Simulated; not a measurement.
# Si4Fe2Pr4, r2SCAN: a self-consistent calculation at fixed positions

Program: an electronic-structure code (development build), plane waves with its own PAW datasets. The cell is a known structure type with other elements put in, then strained and with its atoms displaced. It was generated, and needn't be a real material.

## Input

Lengths are in Å, energies in eV and positions fractional. Keys for the starting density, mixing and convergence are left out.

```yaml
crystal:
  lattice:
    - [0.00185, 4.402708, -0.098385]
    - [5.565002, -2.199, 0.099898]
    - [-0.559598, 2.409042, -9.215626]
  atoms:
    - { symbol: Si, position: [0.279527, 0.197719, 0.567493] }
    - { symbol: Si, position: [0.601219, 0.754819, 0.429148] }
    - { symbol: Fe, position: [0.321882, 0.919092, 0.338961] }
    - { symbol: Fe, position: [0.721863, 0.101293, 0.64244] }
    - { symbol: Pr, position: [0.949533, 0.64722, 0.661757] }
    - { symbol: Pr, position: [0.020634, 0.315836, 0.32204] }
    - { symbol: Pr, position: [0.170866, 0.254249, 0.897249] }
    - { symbol: Pr, position: [0.906692, 0.736773, 0.113596] }
    - { symbol: Si, position: [0.497017, 0.850825, 0.865855] }
    - { symbol: Si, position: [0.513519, 0.116057, 0.129876] }
kpoints:
  mp_grid: { grid: [5, 3, 2], shift: [0.5, 0.5, 0.5] }
magnetization:
  spin_polarized: false
scf:
  occupations: { method: fermi_dirac }
  lower_state_search: standard
hamiltonian:
  pseudopotentials: { kind: paw }
  xc: r2scan
basis:
  ecutwfc: 500
```

## Result

- Free energy: -39320.7942 eV per cell, -3932.0794 eV per atom (its zero depends on the PAW datasets)
- Energy extrapolated to zero smearing: -39320.1569 eV per cell
- Valence electrons: 100
- k-points at the start of the run: 15
- Spin: not polarised

Electrons near each atom are the smooth valence density's integral over a sphere (radii in Å: Si 1.40, Fe 1.40, Pr 1.40). The spheres may overlap, only waves up to 11 Å⁻¹ are summed, and the values aren't ionic charges.

| Atom | Electrons |
|---|---|
| Si 1 | 3.40 |
| Si 2 | 3.35 |
| Fe 3 | 15.88 |
| Fe 4 | 15.73 |
| Pr 5 | 10.38 |
| Pr 6 | 10.40 |
| Pr 7 | 10.38 |
| Pr 8 | 10.44 |
| Si 9 | 3.30 |
| Si 10 | 3.46 |

Long-wave Fourier components of the smooth valence density, as its integral over the cell times exp(-iG·r), in electrons:

| h k l | d, Å | Re | Im |
|---|---|---|---|
| 0 0 1 | 9.154 | -12.5 | -2.25 |
| 0 1 0 | 5.552 | 18.2 | -2.19 |
| 0 1 -1 | 4.902 | -17.6 | 3.73 |
| 0 1 1 | 4.606 | 1.03 | -1.42 |
| 0 0 2 | 4.577 | -12.2 | -2.23 |
| 1 -1 1 | 4.045 | 9.43 | 0.10 |
| 1 0 1 | 4.010 | -10.6 | -3.13 |
| 1 0 0 | 3.983 | 11.1 | -0.66 |
| 1 -1 0 | 3.931 | -14.5 | -0.22 |
| 0 1 -2 | 3.660 | -9.33 | -1.93 |
| 1 -1 2 | 3.506 | 3.28 | 2.92 |
| 1 0 2 | 3.426 | 28.9 | -6.17 |
| 0 1 2 | 3.416 | 1.61 | 0.65 |
| 1 0 -1 | 3.376 | 18.4 | -4.75 |

This state isn't known to be the ground state.
